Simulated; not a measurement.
# Fe4Na4O8, PBE +U: a self-consistent calculation at fixed positions

Program: an electronic-structure code (development build), plane waves with its own PAW datasets. The cell is strained, with displaced atoms. It was generated, and needn't be a real material.

## Input

Lengths are in Å, energies in eV and positions fractional. Keys for the starting density, mixing and convergence are left out.

```yaml
crystal:
  lattice:
    - [5.756677, 0.08583, 0.017581]
    - [0.107984, 7.011122, -0.005991]
    - [0.016666, -0.004514, 5.310397]
  atoms:
    - { symbol: Fe, position: [0.06016, 0.141022, 0.026656], spin: 4.0 }
    - { symbol: Fe, position: [0.946498, 0.876507, 0.496861], spin: -4.0 }
    - { symbol: Fe, position: [0.421, 0.61274, 0.488009], spin: 4.0 }
    - { symbol: Fe, position: [0.583659, 0.38185, 0.00259], spin: -4.0 }
    - { symbol: Na, position: [0.393632, 0.106832, 0.510408] }
    - { symbol: Na, position: [0.593754, 0.873606, 0.985324] }
    - { symbol: Na, position: [0.102981, 0.614883, 0.975418] }
    - { symbol: Na, position: [0.897169, 0.360434, 0.47546] }
    - { symbol: O, position: [0.012501, 0.120973, 0.365151] }
    - { symbol: O, position: [0.95126, 0.905251, 0.821686] }
    - { symbol: O, position: [0.3911, 0.606316, 0.833112] }
    - { symbol: O, position: [0.543039, 0.403036, 0.324233] }
    - { symbol: O, position: [0.373362, 0.142282, 0.865209] }
    - { symbol: O, position: [0.612338, 0.861835, 0.40835] }
    - { symbol: O, position: [0.108746, 0.633182, 0.383897] }
    - { symbol: O, position: [0.861673, 0.393119, 0.901751] }
kpoints:
  mp_grid: { grid: [3, 3, 4], shift: [0.5, 0.5, 0.0] }
magnetization:
  spin_polarized: true
scf:
  occupations: { method: fermi_dirac }
hamiltonian:
  pseudopotentials: { kind: paw }
  xc: pbe
  hubbard:
    projectors: all-electron-ortho-atomic
    sites: [{ species: Fe, l: d, u_eff: 4.15 }]
basis:
  ecutwfc: 420
```

## Result

- Free energy: -28399.5111 eV per cell, -1774.9694 eV per atom (its zero depends on the PAW datasets)
- Energy extrapolated to zero smearing: -28399.5110 eV per cell
- Valence electrons: 148
- k-points at the start of the run: 19
- Spin: collinear
- Total spin moment of the cell: about 0.0 μB

Electrons near each atom are the smooth valence density's integral over a sphere (radii in Å: Fe 1.40, Na 1.40, O 0.95). The spheres may overlap, only waves up to 11 Å⁻¹ are summed, and the values aren't ionic charges. The spin moments are the program's own, from other spheres that don't overlap.

| Atom | Electrons | Spin moment, μB |
|---|---|---|
| Fe 1 | 15.55 | 3.54 |
| Fe 2 | 16.17 | -3.45 |
| Fe 3 | 16.10 | 3.55 |
| Fe 4 | 16.54 | -3.34 |
| Na 5 | 8.83 | 0.00 |
| Na 6 | 8.47 | 0.00 |
| Na 7 | 9.11 | 0.00 |
| Na 8 | 8.88 | 0.00 |
| O 9 | 5.77 | 0.07 |
| O 10 | 5.72 | -0.07 |
| O 11 | 5.72 | 0.06 |
| O 12 | 5.81 | -0.05 |
| O 13 | 5.62 | 0.10 |
| O 14 | 5.62 | -0.04 |
| O 15 | 5.67 | 0.04 |
| O 16 | 5.75 | -0.10 |

Long-wave Fourier components of the smooth valence density, as its integral over the cell times exp(-iG·r), in electrons:

| h k l | d, Å | Re | Im |
|---|---|---|---|
| 0 1 0 | 7.009 | -2.77 | -1.38 |
| 1 0 0 | 5.755 | 2.56 | -1.18 |
| 0 0 1 | 5.310 | -1.77 | -1.18 |
| 1 1 0 | 4.515 | 25.0 | -0.55 |
| 1 -1 0 | 4.383 | 17.8 | 2.93 |
| 0 1 -1 | 4.236 | -0.59 | -22.7 |
| 0 1 1 | 4.229 | -8.52 | -18.6 |
| 1 0 1 | 3.915 | 1.88 | 0.54 |
| 1 0 -1 | 3.890 | -3.77 | 4.35 |
| 0 2 0 | 3.504 | 5.50 | -0.15 |
| 1 1 1 | 3.446 | -5.51 | -11.4 |
| 1 1 -1 | 3.434 | 1.17 | -4.23 |
| 1 -1 1 | 3.390 | 1.68 | -8.40 |
| 1 -1 -1 | 3.370 | -6.39 | -4.04 |

This state isn't known to be the ground state.
